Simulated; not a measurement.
# CaCN2, r2SCAN: a self-consistent calculation at fixed positions

Program: an electronic-structure code (development build), plane waves with its own PAW datasets. The cell is strained, with displaced atoms. It was generated, and needn't be a real material.

## Input

Lengths are in Å, energies in eV and positions fractional. Keys for the starting density, mixing and convergence are left out.

```yaml
crystal:
  lattice:
    - [1.454166, -3.570206, 0.0912]
    - [-0.027976, 2.145566, -3.150179]
    - [3.747852, 3.563174, -0.051206]
  atoms:
    - { symbol: Ca, position: [0.995619, 0.001321, 0.99256] }
    - { symbol: C, position: [0.510853, 0.506588, 0.497076] }
    - { symbol: "N", position: [0.367548, 0.6326, 0.108696] }
    - { symbol: "N", position: [0.62277, 0.373624, 0.890136] }
kpoints:
  mp_grid: { grid: [6, 6, 4], shift: [0.5, 0.0, 0.5] }
magnetization:
  spin_polarized: false
scf:
  occupations: { method: fermi_dirac }
  lower_state_search: "off"
hamiltonian:
  pseudopotentials: { kind: paw }
  xc: r2scan
basis:
  ecutwfc: 500
```

## Result

- Free energy: -2835.7598 eV per cell, -708.9400 eV per atom (its zero depends on the PAW datasets)
- Energy extrapolated to zero smearing: -2835.7478 eV per cell
- Valence electrons: 24
- k-points at the start of the run: 72
- Spin: not polarised

Electrons near each atom are the smooth valence density's integral over a sphere (radii in Å: Ca 1.40, C 1.06, N 1.02). The spheres may overlap, only waves up to 11 Å⁻¹ are summed, and the values aren't ionic charges.

| Atom | Electrons |
|---|---|
| Ca 1 | 8.99 |
| C 2 | 3.16 |
| N 3 | 4.58 |
| N 4 | 4.59 |

Long-wave Fourier components of the smooth valence density, as the integral over the cell of the density times exp(-iG·r), in electrons:

| h k l | d, Å | Re | Im |
|---|---|---|---|
| 0 0 1 | 4.667 | 11.1 | 0.32 |
| 1 -1 -1 | 3.271 | -1.06 | -0.18 |
| 1 0 0 | 3.173 | -1.21 | 0.17 |
| 0 1 0 | 3.101 | -1.11 | 0.13 |
| 1 -1 0 | 3.040 | 7.62 | 0.13 |
| 0 1 1 | 2.938 | 7.15 | 0.17 |
| 1 0 -1 | 2.904 | 7.02 | -0.28 |
| 1 -1 -2 | 2.422 | 0.89 | -0.60 |
| 1 0 1 | 2.412 | 0.85 | 0.07 |
| 0 0 2 | 2.333 | 6.95 | 0.50 |
| 0 1 -1 | 2.332 | 0.80 | -0.21 |
| 1 -1 1 | 2.158 | 5.63 | 0.51 |
| 0 1 2 | 2.134 | 5.42 | 0.31 |
| 1 0 -2 | 2.087 | 5.23 | -0.06 |

This state isn't known to be the ground state.
